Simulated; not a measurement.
# Tl8O4, PBE: a self-consistent calculation at fixed positions

Program: an electronic-structure code (development build), plane waves with its own PAW datasets. The cell is disordered. It was generated, and needn't be a real material.

## Input

Lengths are in Å, energies in eV and positions fractional. Keys for the starting density, mixing and convergence are left out.

```yaml
crystal:
  lattice:
    - [6.903057, -0.528174, 0.33888]
    - [-0.62616, 5.9206, 0.384518]
    - [1.17324, 0.290202, 6.76879]
  atoms:
    - { symbol: Tl, position: [0.097121, 0.728121, 0.652094] }
    - { symbol: Tl, position: [0.312441, 0.353349, 0.304331] }
    - { symbol: Tl, position: [0.703801, 0.49289, 0.963333] }
    - { symbol: Tl, position: [0.527898, 0.856372, 0.327003] }
    - { symbol: Tl, position: [0.061927, 0.889669, 0.231003] }
    - { symbol: Tl, position: [0.850802, 0.03577, 0.908439] }
    - { symbol: Tl, position: [0.417123, 0.822604, 0.896482] }
    - { symbol: Tl, position: [0.293165, 0.323499, 0.783392] }
    - { symbol: O, position: [0.779792, 0.844172, 0.557795] }
    - { symbol: O, position: [0.742599, 0.488836, 0.565445] }
    - { symbol: O, position: [0.659642, 0.285128, 0.357428] }
    - { symbol: O, position: [0.959743, 0.23086, 0.543127] }
kpoints:
  mp_grid: { grid: [3, 3, 3], shift: [0.0, 0.5, 0.0] }
magnetization:
  spin_polarized: false
scf:
  occupations: { method: fermi_dirac }
  lower_state_search: "off"
hamiltonian:
  pseudopotentials: { kind: paw }
  xc: pbe
basis:
  ecutwfc: 420
```

## Result

- Free energy: -93809.8670 eV per cell, -7817.4889 eV per atom (its zero depends on the PAW datasets)
- Energy extrapolated to zero smearing: -93809.7658 eV per cell
- Valence electrons: 128
- k-points at the start of the run: 14
- Spin: not polarised

Electrons near each atom are the smooth valence density's integral over a sphere (radii in Å: Tl 1.40, O 0.95). The spheres may overlap, only waves up to 11 Å⁻¹ are summed, and the values aren't ionic charges.

| Atom | Electrons |
|---|---|
| Tl 1 | 11.27 |
| Tl 2 | 11.23 |
| Tl 3 | 11.25 |
| Tl 4 | 11.21 |
| Tl 5 | 11.23 |
| Tl 6 | 11.28 |
| Tl 7 | 11.30 |
| Tl 8 | 11.23 |
| O 9 | 5.33 |
| O 10 | 5.23 |
| O 11 | 5.30 |
| O 12 | 5.30 |

Long-wave Fourier components of the smooth valence density, as its integral over the cell times exp(-iG·r), in electrons:

| h k l | d, Å | Re | Im |
|---|---|---|---|
| 0 0 1 | 6.658 | -2.27 | 5.28 |
| 1 0 0 | 6.631 | -1.79 | 2.01 |
| 0 1 0 | 5.822 | 3.57 | 7.56 |
| 1 0 1 | 5.371 | -8.47 | 10.1 |
| 1 -1 0 | 4.890 | 10.9 | 0.46 |
| 0 1 1 | 4.697 | 2.17 | -5.12 |
| 1 0 -1 | 4.228 | -5.54 | -7.56 |
| 0 1 -1 | 4.124 | 5.72 | 8.28 |
| 1 -1 1 | 4.066 | -0.59 | -1.39 |
| 1 1 0 | 3.994 | 8.76 | 2.23 |
| 1 1 1 | 3.839 | 8.40 | -9.19 |
| 1 -1 -1 | 3.827 | 6.00 | 3.71 |
| 0 0 2 | 3.329 | -5.51 | 18.6 |
| 2 0 0 | 3.316 | -8.41 | 3.13 |

This state isn't known to be the ground state.
